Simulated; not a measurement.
# V2Rh6, a composed functional: a self-consistent calculation at fixed positions

Program: an electronic-structure code (development build), plane waves with its own PAW datasets. The cell is strained, with displaced atoms. It was generated, and needn't be a real material.

## Input

Lengths are in Å, energies in eV and positions fractional. Keys for the starting density, mixing and convergence are left out.

```yaml
crystal:
  lattice:
    - [7.728979, -0.130117, -0.180258]
    - [-0.065059, 3.696702, -0.063018]
    - [-0.090129, -0.063018, 3.692159]
  atoms:
    - { symbol: V, position: [0.000352, 0.979681, 0.991185] }
    - { symbol: V, position: [0.502378, 0.989227, 0.987323] }
    - { symbol: Rh, position: [0.004144, 0.494506, 0.516353] }
    - { symbol: Rh, position: [0.49193, 0.491466, 0.476285] }
    - { symbol: Rh, position: [0.259915, 0.985969, 0.496639] }
    - { symbol: Rh, position: [0.75336, 0.000172, 0.511988] }
    - { symbol: Rh, position: [0.250065, 0.489716, 0.005898] }
    - { symbol: Rh, position: [0.754091, 0.499127, 0.004965] }
kpoints:
  mp_grid: { grid: [2, 3, 3], shift: [0, 0, 0] }
magnetization:
  spin_polarized: false
scf:
  occupations: { method: fermi_dirac, width: 0.0127 }
hamiltonian:
  pseudopotentials: { kind: paw }
  xc: { preset: r2scan0, exx: 0.307 }
basis:
  ecutwfc: 500
```

## Result

The hybrid ran on the mesh above. Its free energy and density were then corrected to a 3×5×5 mesh, by adding the change that an r2SCAN run showed between the two meshes.

- Free energy: -44311.1574 eV per cell, -5538.8947 eV per atom (its zero depends on the PAW datasets)
- Valence electrons: 128
- k-points at the start of the run: 10
- Spin: not polarised

Electrons near each atom are the smooth valence density's integral over a sphere (radii in Å: V 1.40, Rh 1.40). The spheres may overlap, only waves up to 11 Å⁻¹ are summed, and the values aren't ionic charges.

| Atom | Electrons |
|---|---|
| V 1 | 12.36 |
| V 2 | 12.36 |
| Rh 3 | 16.65 |
| Rh 4 | 16.68 |
| Rh 5 | 16.70 |
| Rh 6 | 16.64 |
| Rh 7 | 16.72 |
| Rh 8 | 16.64 |

Long-wave Fourier components of the smooth valence density, as the integral over the cell of the density times exp(-iG·r), in electrons:

| h k l | d, Å | Re | Im |
|---|---|---|---|
| 1 0 0 | 7.719 | -0.24 | -1.03 |
| 2 0 0 | 3.859 | -6.19 | 3.09 |
| 0 1 0 | 3.693 | -6.12 | 0.97 |
| 0 0 1 | 3.687 | -5.82 | 0.55 |
| 1 0 -1 | 3.392 | 1.99 | -1.77 |
| 1 -1 0 | 3.379 | -1.15 | 0.36 |
| 1 1 0 | 3.286 | -0.55 | 1.72 |
| 1 0 1 | 3.266 | -0.53 | 3.70 |
| 2 0 -1 | 2.733 | -4.57 | -2.59 |
| 2 -1 0 | 2.717 | -4.28 | -0.08 |
| 0 1 -1 | 2.657 | -4.32 | -1.84 |
| 2 1 0 | 2.622 | -4.16 | 0.84 |
| 2 0 1 | 2.604 | -3.84 | -1.07 |
| 3 0 0 | 2.573 | 0.51 | -1.98 |

This state isn't known to be the ground state.
